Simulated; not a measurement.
# Zn3Ti, PBE: a self-consistent calculation at fixed positions

Program: an electronic-structure code (development build), plane waves with its own PAW datasets. The cell is strained, with displaced atoms. It was generated, and needn't be a real material.

## Input

Lengths are in Å, energies in eV and positions fractional. Keys for the starting density, mixing and convergence are left out.

```yaml
crystal:
  lattice:
    - [3.93413, 0.001386, 0.000847]
    - [0.001386, 3.93529, -0.000623]
    - [0.000847, -0.000623, 3.93111]
  atoms:
    - { symbol: Zn, position: [0.985563, 0.473586, 0.348561] }
    - { symbol: Zn, position: [0.47476, 0.981309, 0.50284] }
    - { symbol: Zn, position: [0.472571, 0.553769, 0.992613] }
    - { symbol: Ti, position: [0.014806, 0.988528, 0.005039] }
kpoints:
  mp_grid: { grid: [5, 5, 5], shift: [0.0, 0.0, 0.5] }
magnetization:
  spin_polarized: false
scf:
  occupations: { method: gaussian, width: 0.1544 }
  lower_state_search: "off"
hamiltonian:
  pseudopotentials: { kind: paw }
  xc: pbe
basis:
  ecutwfc: 420
```

## Result

- Free energy: -12456.3361 eV per cell, -3114.0840 eV per atom (its zero depends on the PAW datasets)
- Energy extrapolated to zero smearing: -12456.3127 eV per cell
- Valence electrons: 48
- k-points at the start of the run: 63
- Spin: not polarised

Electrons near each atom are the smooth valence density's integral over a sphere (radii in Å: Zn 1.40, Ti 1.40). The spheres may overlap, only waves up to 11 Å⁻¹ are summed, and the values aren't ionic charges.

| Atom | Electrons |
|---|---|
| Zn 1 | 11.63 |
| Zn 2 | 11.42 |
| Zn 3 | 11.59 |
| Ti 4 | 11.02 |

Long-wave Fourier components of the smooth valence density, as its integral over the cell times exp(-iG·r), in electrons:

| h k l | d, Å | Re | Im |
|---|---|---|---|
| 0 1 0 | 3.935 | -0.21 | 3.37 |
| 1 0 0 | 3.934 | -0.63 | -3.14 |
| 0 0 1 | 3.931 | 3.21 | -7.51 |
| 1 1 0 | 2.783 | -0.80 | -5.74 |
| 0 1 -1 | 2.782 | -3.02 | -3.02 |
| 1 0 1 | 2.781 | 2.82 | -8.49 |
| 1 -1 0 | 2.781 | -2.38 | 3.10 |
| 0 1 1 | 2.781 | -5.47 | 9.06 |
| 1 0 -1 | 2.780 | 1.49 | 6.13 |
| 1 1 1 | 2.272 | 21.8 | 7.20 |
| 1 1 -1 | 2.272 | 24.5 | -3.85 |
| 1 -1 1 | 2.271 | 22.9 | 8.15 |
| 1 -1 -1 | 2.270 | 22.3 | -3.16 |
| 0 2 0 | 1.968 | 21.5 | 0.27 |

This state isn't known to be the ground state.
